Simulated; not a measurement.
# Ba2Cu2Br2O4, r2SCAN: a self-consistent calculation at fixed positions

Program: an electronic-structure code (development build), plane waves with its own PAW datasets. The cell is a crystal's, with a point defect. It was generated, and needn't be a real material.

## Input

Lengths are in Å, energies in eV and positions fractional. Keys for the starting density, mixing and convergence are left out.

```yaml
crystal:
  lattice:
    - [0.036509, 5.43791, -0.04739]
    - [5.647012, 0.036509, -0.015168]
    - [2.861691, 2.799479, -7.371403]
  atoms:
    - { symbol: Ba, position: [0.370595, 0.37611, 0.266886] }
    - { symbol: Ba, position: [0.644802, 0.636202, 0.729279] }
    - { symbol: Cu, position: [0.983134, 0.47411, 0.003642] }
    - { symbol: Cu, position: [0.996917, 0.976482, 0.009323] }
    - { symbol: Br, position: [0.765773, 0.283421, 0.504895] }
    - { symbol: Br, position: [0.243636, 0.749036, 0.491341] }
    - { symbol: O, position: [0.25271, 0.241999, 0.005867] }
    - { symbol: O, position: [0.245436, 0.744991, 0.988275] }
    - { symbol: O, position: [0.753911, 0.754914, 0.997549] }
    - { symbol: O, position: [0.74102, 0.235466, 0.012971] }
kpoints:
  mp_grid: { grid: [4, 4, 3], shift: [0.0, 0.5, 0.0] }
magnetization:
  spin_polarized: false
scf:
  occupations: { method: gaussian, width: 0.0331 }
  lower_state_search: "off"
hamiltonian:
  pseudopotentials: { kind: paw }
  xc: r2scan
basis:
  ecutwfc: 500
```

## Result

- Free energy: -33056.9363 eV per cell, -3305.6936 eV per atom (its zero depends on the PAW datasets)
- Energy extrapolated to zero smearing: -33056.9363 eV per cell
- Valence electrons: 96
- k-points at the start of the run: 24
- Spin: not polarised

Electrons near each atom are the smooth valence density's integral over a sphere (radii in Å: Ba 1.40, Cu 1.40, Br 1.40, O 0.95). The spheres may overlap, only waves up to 11 Å⁻¹ are summed, and the values aren't ionic charges.

| Atom | Electrons |
|---|---|
| Ba 1 | 7.36 |
| Ba 2 | 7.35 |
| Cu 3 | 19.03 |
| Cu 4 | 18.95 |
| Br 5 | 6.17 |
| Br 6 | 6.17 |
| O 7 | 5.52 |
| O 8 | 5.56 |
| O 9 | 5.56 |
| O 10 | 5.57 |

Long-wave Fourier components of the smooth valence density, as its integral over the cell times exp(-iG·r), in electrons:

| h k l | d, Å | Re | Im |
|---|---|---|---|
| 0 0 1 | 7.339 | 44.9 | -1.80 |
| 0 1 1 | 5.279 | -7.19 | -0.80 |
| 0 1 0 | 5.261 | -9.38 | 0.23 |
| 1 0 1 | 5.127 | 24.2 | 1.12 |
| 1 0 0 | 5.070 | 25.9 | 2.47 |
| 1 1 1 | 3.942 | 2.06 | -0.66 |
| 1 -1 0 | 3.891 | 1.37 | -1.97 |
| 0 1 2 | 3.707 | 5.09 | -1.39 |
| 0 1 -1 | 3.688 | 9.78 | -0.06 |
| 0 0 2 | 3.670 | 49.5 | -2.85 |
| 1 0 2 | 3.668 | 40.7 | -0.69 |
| 1 0 -1 | 3.606 | 37.4 | 2.68 |
| 1 1 2 | 3.497 | 6.23 | -2.09 |
| 1 -1 1 | 3.450 | 6.40 | -1.18 |

This state isn't known to be the ground state.
